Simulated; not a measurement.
# LaTi2, a composed functional: a self-consistent calculation at fixed positions

Program: an electronic-structure code (development build), plane waves with its own PAW datasets. The cell is a known structure type with other elements put in, at an estimated volume. It was generated, and needn't be a real material.

## Input

Lengths are in Å, energies in eV and positions fractional. Keys for the starting density, mixing and convergence are left out.

```yaml
crystal:
  lattice:
    - [0.0, 3.525133, 0.0]
    - [3.525133, 0.0, 0.0]
    - [1.762567, 1.762567, -5.734902]
  atoms:
    - { symbol: La, position: [0.0, 0.0, 0.0] }
    - { symbol: Ti, position: [0.34, 0.34, 0.32] }
    - { symbol: Ti, position: [0.66, 0.66, 0.68] }
kpoints:
  mp_grid: { grid: [4, 4, 2], shift: [0, 0, 0] }
magnetization:
  spin_polarized: false
scf:
  occupations: { method: gaussian, width: 0.0277 }
hamiltonian:
  pseudopotentials: { kind: paw }
  xc: { preset: r2scan0, exx: 0.238 }
basis:
  ecutwfc: 500
```

## Result

The hybrid ran on the mesh above. Its free energy and density were then corrected to a 5×5×3 mesh, by adding the change that an r2SCAN run showed between the two meshes.

- Free energy: -11267.9722 eV per cell, -3755.9907 eV per atom (its zero depends on the PAW datasets)
- Valence electrons: 35
- k-points at the start of the run: 14
- Spin: not polarised

Electrons near each atom are the smooth valence density's integral over a sphere (radii in Å: La 1.40, Ti 1.40). The spheres may overlap, only waves up to 11 Å⁻¹ are summed, and the values aren't ionic charges.

| Atom | Electrons |
|---|---|
| La 1 | 8.46 |
| Ti 2 | 10.54 |
| Ti 3 | 10.54 |

Long-wave Fourier components of the smooth valence density, as its integral over the cell times exp(-iG·r), in electrons:

| h k l | d, Å | Re | Im |
|---|---|---|---|
| 0 0 1 | 5.735 | -0.62 | 0.00 |
| 0 1 0 | 3.370 | -3.60 | 0.00 |
| 0 1 1 | 3.370 | -3.59 | 0.00 |
| 1 0 0 | 3.370 | -3.60 | 0.00 |
| 1 0 1 | 3.370 | -3.59 | 0.00 |
| 0 0 2 | 2.868 | -5.17 | 0.00 |
| 0 1 -1 | 2.592 | 15.4 | 0.00 |
| 1 0 -1 | 2.592 | 15.4 | 0.00 |
| 0 1 2 | 2.592 | 15.4 | 0.00 |
| 1 0 2 | 2.592 | 15.4 | 0.00 |
| 1 1 1 | 2.493 | 14.7 | 0.00 |
| 1 -1 0 | 2.493 | 14.6 | 0.00 |
| 1 1 0 | 2.286 | -2.50 | 0.00 |
| 1 1 2 | 2.286 | -2.48 | 0.00 |

This state isn't known to be the ground state.
